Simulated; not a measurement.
# Nb4Li4N4, PBE: a self-consistent calculation at fixed positions

Program: an electronic-structure code (development build), plane waves with its own PAW datasets. The cell is a known structure type with other elements put in, then strained and with its atoms displaced. It was generated, and needn't be a real material.

## Input

Lengths are in Å, energies in eV and positions fractional. Keys for the starting density, mixing and convergence are left out.

```yaml
crystal:
  lattice:
    - [7.263934, -0.014024, -0.007174]
    - [-0.00687, 3.53314, -0.058626]
    - [-0.005025, -0.083825, 5.089656]
  atoms:
    - { symbol: Nb, position: [0.165443, 0.250208, 0.019862] }
    - { symbol: Nb, position: [0.355706, 0.745044, 0.510636] }
    - { symbol: Nb, position: [0.654577, 0.247196, 0.48479] }
    - { symbol: Nb, position: [0.852897, 0.75867, 0.973916] }
    - { symbol: Li, position: [0.099874, 0.239622, 0.52518] }
    - { symbol: Li, position: [0.410154, 0.7411, 0.033417] }
    - { symbol: Li, position: [0.607064, 0.270038, 0.988611] }
    - { symbol: Li, position: [0.906193, 0.760288, 0.485791] }
    - { symbol: "N", position: [0.371692, 0.255128, 0.255695] }
    - { symbol: "N", position: [0.110397, 0.752907, 0.762253] }
    - { symbol: "N", position: [0.880018, 0.250004, 0.229279] }
    - { symbol: "N", position: [0.612338, 0.723213, 0.736643] }
kpoints:
  mp_grid: { grid: [3, 5, 4], shift: [0.5, 0.0, 0.5] }
magnetization:
  spin_polarized: false
scf:
  occupations: { method: fermi_dirac }
  lower_state_search: "off"
hamiltonian:
  pseudopotentials: { kind: paw }
  xc: pbe
basis:
  ecutwfc: 420
```

## Result

- Free energy: -20568.3522 eV per cell, -1714.0294 eV per atom (its zero depends on the PAW datasets)
- Energy extrapolated to zero smearing: -20568.2693 eV per cell
- Valence electrons: 84
- k-points at the start of the run: 30
- Spin: not polarised

Electrons near each atom are the smooth valence density's integral over a sphere (radii in Å: Nb 1.40, Li 1.40, N 1.02). The spheres may overlap, only waves up to 11 Å⁻¹ are summed, and the values aren't ionic charges.

| Atom | Electrons |
|---|---|
| Nb 1 | 11.82 |
| Nb 2 | 11.67 |
| Nb 3 | 11.69 |
| Nb 4 | 11.68 |
| Li 5 | 3.55 |
| Li 6 | 3.71 |
| Li 7 | 3.60 |
| Li 8 | 3.62 |
| N 9 | 5.04 |
| N 10 | 4.92 |
| N 11 | 4.92 |
| N 12 | 4.95 |

Long-wave Fourier components of the smooth valence density, as its integral over the cell times exp(-iG·r), in electrons:

| h k l | d, Å | Re | Im |
|---|---|---|---|
| 1 0 0 | 7.264 | -0.58 | -0.28 |
| 0 0 1 | 5.088 | 0.20 | -0.02 |
| 1 0 -1 | 4.171 | 15.5 | -1.39 |
| 1 0 1 | 4.163 | 13.1 | 0.10 |
| 2 0 0 | 3.632 | -6.88 | 0.94 |
| 0 1 0 | 3.532 | -0.49 | -0.03 |
| 1 -1 0 | 3.181 | 1.81 | 0.01 |
| 1 1 0 | 3.171 | 0.96 | 0.32 |
| 2 0 -1 | 2.959 | -12.4 | -0.71 |
| 2 0 1 | 2.953 | 10.1 | 1.64 |
| 0 1 -1 | 2.947 | 15.2 | -0.10 |
| 0 1 1 | 2.857 | -14.9 | -0.74 |
| 1 -1 1 | 2.733 | 16.4 | 0.01 |
| 1 1 -1 | 2.729 | -14.7 | 0.62 |

This state isn't known to be the ground state.
